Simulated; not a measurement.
# O3FeNd, PBE +U: a self-consistent calculation at fixed positions

Program: an electronic-structure code (development build), plane waves with its own PAW datasets. The cell is a known structure type with other elements put in, at an estimated volume. It was generated, and needn't be a real material.

## Input

Lengths are in Å, energies in eV and positions fractional. Keys for the starting density, mixing and convergence are left out.

```yaml
crystal:
  lattice:
    - [3.7784417, 0.0, 0.0]
    - [0.0, 3.7784417, 0.0]
    - [0.0, 0.0, 3.7784417]
  atoms:
    - { symbol: O, position: [0.5, 0.5, 0.0] }
    - { symbol: O, position: [0.0, 0.5, 0.5] }
    - { symbol: O, position: [0.5, 0.0, 0.5] }
    - { symbol: Fe, position: [0.5, 0.5, 0.5], spin: 4, spin_axis: [0.06188, 0.75449, -0.65338] }
    - { symbol: Nd, position: [0.0, 0.0, 0.0], spin: 3, spin_axis: [-0.12364, 0.99141, -0.04273] }
kpoints:
  mp_grid: { grid: [5, 5, 5], shift: [0.0, 0.0, 0.0] }
magnetization:
  noncollinear: true
  spin_orbit: false
scf:
  occupations: { method: fermi_dirac }
hamiltonian:
  pseudopotentials: { kind: paw }
  xc: pbe
  hubbard:
    projectors: all-electron-ortho-atomic
    sites:
      - { species: Fe, l: d, u_eff: 6.32 }
      - { species: Nd, l: f, u_eff: 5.17 }
basis:
  ecutwfc: 420
```

## Result

- Free energy: -13513.4949 eV per cell, -2702.6990 eV per atom (its zero depends on the PAW datasets)
- Energy extrapolated to zero smearing: -13513.4840 eV per cell
- Valence electrons: 48
- k-points at the start of the run: 63
- Spin: spinor wavefunctions
- Total spin moment of the cell: about (-0.2, 5.6, -2.2) μB

Electrons near each atom are the smooth valence density's integral over a sphere (radii in Å: O 0.95, Fe 1.40, Nd 1.40). The spheres may overlap, only waves up to 11 Å⁻¹ are summed, and the values aren't ionic charges. The spin moments are the program's own, under a smooth weight round each atom that overlaps its neighbours', so an atom can show some of a neighbour's spin and they needn't add up to the total.

| Atom | Electrons | Spin moment (x, y, z), μB |
|---|---|---|
| O 1 | 5.78 | 0.00, 0.36, -0.18 |
| O 2 | 5.76 | 0.00, 0.21, -0.11 |
| O 3 | 5.76 | 0.00, 0.21, -0.11 |
| Fe 4 | 17.16 | -0.02, 2.57, -1.30 |
| Nd 5 | 11.35 | -0.18, 2.73, -0.77 |

Eigenvalues of the Hubbard occupation matrices (spin and orbital together):

- Fe 4 3d: 0.07 0.07 0.18 0.21 0.74 0.87 0.99 0.99 1.00 1.00
- Nd 5 4f: 0.00 0.00 0.00 0.01 0.01 0.01 0.02 0.02 0.02 0.02 0.03 1.00 1.00 1.00

Long-wave Fourier components of the smooth valence density, as the integral over the cell of the density times exp(-iG·r), in electrons:

| h k l | d, Å | Re | Im |
|---|---|---|---|
| 0 0 1 | 3.778 | -9.41 | 0.00 |
| 0 1 0 | 3.778 | -9.33 | 0.00 |
| 1 0 0 | 3.778 | -9.33 | 0.00 |
| 0 1 1 | 2.672 | 11.9 | 0.00 |
| 0 1 -1 | 2.672 | 11.9 | 0.00 |
| 1 0 1 | 2.672 | 11.9 | 0.00 |
| 1 0 -1 | 2.672 | 11.9 | 0.00 |
| 1 1 0 | 2.672 | 11.9 | 0.00 |
| 1 -1 0 | 2.672 | 11.9 | 0.00 |
| 1 1 1 | 2.182 | 5.00 | 0.00 |
| 1 1 -1 | 2.182 | 5.01 | 0.00 |
| 1 -1 1 | 2.182 | 5.00 | 0.00 |
| 1 -1 -1 | 2.182 | 5.02 | 0.00 |
| 0 0 2 | 1.889 | 19.1 | 0.00 |

This state isn't known to be the ground state. An open f shell has many self-consistent states, and a run often ends in a higher one.
